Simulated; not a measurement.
# Cu5Sr, r2SCAN: a self-consistent calculation at fixed positions

Program: an electronic-structure code (development build), plane waves with its own PAW datasets. The cell is strained, with displaced atoms. It was generated, and needn't be a real material.

## Input

Lengths are in Å, energies in eV and positions fractional. Keys for the starting density, mixing and convergence are left out.

```yaml
crystal:
  lattice:
    - [5.38925, 0.016578, -0.009675]
    - [-2.680268, 4.58465, 0.006406]
    - [-0.007463, 0.001397, 4.130941]
  atoms:
    - { symbol: Cu, position: [0.360009, 0.683855, 0.997897] }
    - { symbol: Cu, position: [0.665257, 0.316532, 0.961674] }
    - { symbol: Sr, position: [0.003847, 0.011669, 0.030176] }
    - { symbol: Cu, position: [0.490022, 0.988213, 0.465561] }
    - { symbol: Cu, position: [0.501508, 0.47566, 0.49741] }
    - { symbol: Cu, position: [0.002646, 0.498845, 0.485011] }
kpoints:
  mp_grid: { grid: [4, 4, 4], shift: [0.0, 0.5, 0.5] }
magnetization:
  spin_polarized: false
scf:
  occupations: { method: fermi_dirac, width: 0.0339 }
  lower_state_search: "off"
hamiltonian:
  pseudopotentials: { kind: paw }
  xc: r2scan
basis:
  ecutwfc: 500
```

## Result

- Free energy: -36711.2217 eV per cell, -6118.5370 eV per atom (its zero depends on the PAW datasets)
- Energy extrapolated to zero smearing: -36711.2127 eV per cell
- Valence electrons: 105
- k-points at the start of the run: 32
- Spin: not polarised

Electrons near each atom are the smooth valence density's integral over a sphere (radii in Å: Cu 1.40, Sr 1.40). The spheres may overlap, only waves up to 11 Å⁻¹ are summed, and the values aren't ionic charges.

| Atom | Electrons |
|---|---|
| Cu 1 | 18.55 |
| Cu 2 | 18.57 |
| Sr 3 | 8.07 |
| Cu 4 | 18.61 |
| Cu 5 | 18.55 |
| Cu 6 | 18.52 |

Long-wave Fourier components of the smooth valence density, as the integral over the cell of the density times exp(-iG·r), in electrons:

| h k l | d, Å | Re | Im |
|---|---|---|---|
| 1 0 0 | 4.661 | -29.4 | 0.19 |
| 1 -1 0 | 4.636 | -27.6 | -0.44 |
| 0 1 0 | 4.593 | -23.5 | -1.93 |
| 0 0 1 | 4.131 | -10.2 | -2.40 |
| 1 0 -1 | 3.096 | 5.62 | 2.68 |
| 1 -1 -1 | 3.089 | 1.52 | 2.33 |
| 1 0 1 | 3.087 | -0.68 | 1.09 |
| 1 -1 1 | 3.079 | 7.07 | 4.95 |
| 0 1 1 | 3.072 | 11.0 | -2.58 |
| 0 1 -1 | 3.070 | 4.64 | 5.30 |
| 2 -1 0 | 2.695 | 17.6 | -0.60 |
| 1 1 0 | 2.669 | 17.0 | -2.34 |
| 1 -2 0 | 2.655 | 18.0 | 3.38 |
| 2 0 0 | 2.330 | 32.6 | 2.14 |

This state isn't known to be the ground state.
